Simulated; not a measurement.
# Ag4VMo2, r2SCAN +U: a self-consistent calculation at fixed positions

Program: an electronic-structure code (development build), plane waves with its own PAW datasets. The cell is a known structure type with other elements put in, at an estimated volume. It was generated, and needn't be a real material.

## Input

Lengths are in Å, energies in eV and positions fractional. Keys for the starting density, mixing and convergence are left out.

```yaml
crystal:
  lattice:
    - [0.0, 3.240882, 0.0]
    - [5.957976, 0.0, 0.0]
    - [-2.682311, 1.620441, -5.836272]
  atoms:
    - { symbol: Ag, position: [0.3675, 0.9726, 0.265] }
    - { symbol: Ag, position: [0.6325, 0.0274, 0.735] }
    - { symbol: V, position: [0.0, 0.0, 0.0] }
    - { symbol: Ag, position: [0.8938, 0.4493, 0.2124] }
    - { symbol: Ag, position: [0.1062, 0.5507, 0.7876] }
    - { symbol: Mo, position: [0.2561, 0.6904, 0.4878] }
    - { symbol: Mo, position: [0.7439, 0.3096, 0.5122] }
kpoints:
  mp_grid: { grid: [6, 4, 3], shift: [0.5, 0.5, 0.5] }
magnetization:
  spin_polarized: false
scf:
  occupations: { method: fermi_dirac }
  lower_state_search: "off"
hamiltonian:
  pseudopotentials: { kind: paw }
  xc: r2scan
  hubbard:
    projectors: all-electron-ortho-atomic
    sites:
      - { species: Mo, l: d, u_eff: 3.57 }
      - { species: V, l: d, u_eff: 5.94 }
basis:
  ecutwfc: 500
```

## Result

- Free energy: -43241.4803 eV per cell, -6177.3543 eV per atom (its zero depends on the PAW datasets)
- Energy extrapolated to zero smearing: -43241.4078 eV per cell
- Valence electrons: 117
- k-points at the start of the run: 36
- Spin: not polarised

Electrons near each atom are the smooth valence density's integral over a sphere (radii in Å: Ag 1.40, V 1.40, Mo 1.40). The spheres may overlap, only waves up to 11 Å⁻¹ are summed, and the values aren't ionic charges.

| Atom | Electrons |
|---|---|
| Ag 1 | 18.56 |
| Ag 2 | 18.56 |
| V 3 | 12.59 |
| Ag 4 | 18.68 |
| Ag 5 | 18.68 |
| Mo 6 | 13.13 |
| Mo 7 | 13.13 |

Eigenvalues of the Hubbard occupation matrices (for one spin):

- V 3 3d: 0.07 0.09 0.45 0.46 0.90
- Mo 6 4d: 0.41 0.46 0.47 0.68 0.83
- Mo 7 4d: 0.41 0.46 0.47 0.68 0.83

Long-wave Fourier components of the smooth valence density, as its integral over the cell times exp(-iG·r), in electrons:

| h k l | d, Å | Re | Im |
|---|---|---|---|
| 0 0 1 | 5.836 | -7.52 | 0.00 |
| 0 1 0 | 5.414 | 3.81 | 0.00 |
| 0 1 -1 | 5.196 | 11.7 | 0.00 |
| 0 1 1 | 3.335 | 4.29 | 0.00 |
| 0 1 -2 | 3.183 | 6.35 | 0.00 |
| 1 0 0 | 3.123 | 10.9 | 0.00 |
| 1 0 1 | 3.123 | 10.9 | 0.00 |
| 0 2 -1 | 2.975 | -0.20 | 0.00 |
| 0 0 2 | 2.918 | -23.3 | 0.00 |
| 1 1 0 | 2.846 | -4.54 | 0.00 |
| 1 -1 1 | 2.846 | -4.54 | 0.00 |
| 0 2 0 | 2.707 | 38.2 | 0.00 |
| 0 2 -2 | 2.598 | -44.7 | 0.00 |
| 1 1 1 | 2.583 | -42.9 | 0.00 |

A later search on this cell and these settings reached a state 108 meV per atom lower, so the state above isn't the ground state.
